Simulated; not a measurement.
# O8Be6Sr2, PBE: a self-consistent calculation at fixed positions

Program: an electronic-structure code (development build), plane waves with its own PAW datasets. The cell matches entry 2106976 of the Crystallography Open Database, at 1.009 times its volume per atom.

## Input

Lengths are in Å, energies in eV and positions fractional. Keys for the starting density, mixing and convergence are left out.

```yaml
crystal:
  lattice:
    - [4.61049, 0.0, 0.0]
    - [-2.305245, 3.992802, 0.0]
    - [0.0, 0.0, 8.957959]
  atoms:
    - { symbol: O, position: [0.66667, 0.33333, 0.25] }
    - { symbol: O, position: [0.33333, 0.66667, 0.75] }
    - { symbol: Be, position: [0.0, 0.0, 0.0] }
    - { symbol: Be, position: [0.0, 0.0, 0.5] }
    - { symbol: O, position: [0.66629, 0.0, 0.0] }
    - { symbol: O, position: [0.33371, 0.33371, 0.5] }
    - { symbol: O, position: [0.0, 0.66629, 0.0] }
    - { symbol: O, position: [0.66629, 0.0, 0.5] }
    - { symbol: O, position: [0.33371, 0.33371, 0.0] }
    - { symbol: O, position: [0.0, 0.66629, 0.5] }
    - { symbol: Sr, position: [0.33333, 0.66667, 0.25] }
    - { symbol: Sr, position: [0.66667, 0.33333, 0.75] }
    - { symbol: Be, position: [0.33333, 0.66667, 0.57075] }
    - { symbol: Be, position: [0.33334, 0.66667, 0.92925] }
    - { symbol: Be, position: [0.66667, 0.33333, 0.07075] }
    - { symbol: Be, position: [0.66667, 0.33334, 0.42925] }
kpoints:
  mp_grid: { grid: [5, 5, 2], shift: [0.0, 0.0, 0.5] }
magnetization:
  spin_polarized: false
scf:
  occupations: { method: fermi_dirac }
  lower_state_search: "off"
hamiltonian:
  pseudopotentials: { kind: paw }
  xc: pbe
basis:
  ecutwfc: 420
```

## Result

- Free energy: -12208.7417 eV per cell, -763.0464 eV per atom (its zero depends on the PAW datasets)
- Energy extrapolated to zero smearing: -12208.7417 eV per cell
- Valence electrons: 80
- k-points at the start of the run: 5
- Spin: not polarised

Electrons near each atom are the smooth valence density's integral over a sphere (radii in Å: O 0.95, Be 1.31, Sr 1.40). The spheres may overlap, only waves up to 11 Å⁻¹ are summed, and the values aren't ionic charges.

| Atom | Electrons |
|---|---|
| O 1 | 5.80 |
| O 2 | 5.80 |
| Be 3 | 4.85 |
| Be 4 | 4.85 |
| O 5 | 5.88 |
| O 6 | 5.88 |
| O 7 | 5.88 |
| O 8 | 5.88 |
| O 9 | 5.88 |
| O 10 | 5.88 |
| Sr 11 | 8.07 |
| Sr 12 | 8.07 |
| Be 13 | 4.45 |
| Be 14 | 4.45 |
| Be 15 | 4.45 |
| Be 16 | 4.45 |

Long-wave Fourier components of the smooth valence density, as its integral over the cell times exp(-iG·r), in electrons:

| h k l | d, Å | Re | Im |
|---|---|---|---|
| 0 0 2 | 4.479 | 13.1 | 0.00 |
| 0 1 0 | 3.993 | -11.6 | 0.00 |
| 1 0 0 | 3.993 | -11.6 | 0.00 |
| 1 -1 0 | 3.993 | -11.6 | 0.00 |
| 0 1 1 | 3.647 | -0.13 | 0.00 |
| 0 1 -1 | 3.647 | 0.13 | 0.00 |
| 1 0 1 | 3.647 | 0.13 | 0.00 |
| 1 0 -1 | 3.647 | -0.13 | 0.00 |
| 1 -1 1 | 3.647 | -0.13 | 0.00 |
| 1 -1 -1 | 3.647 | 0.13 | 0.00 |
| 0 1 2 | 2.981 | 9.69 | 0.00 |
| 0 1 -2 | 2.981 | 9.69 | 0.00 |
| 1 0 2 | 2.981 | 9.69 | 0.00 |
| 1 0 -2 | 2.981 | 9.69 | 0.00 |

This state isn't known to be the ground state.
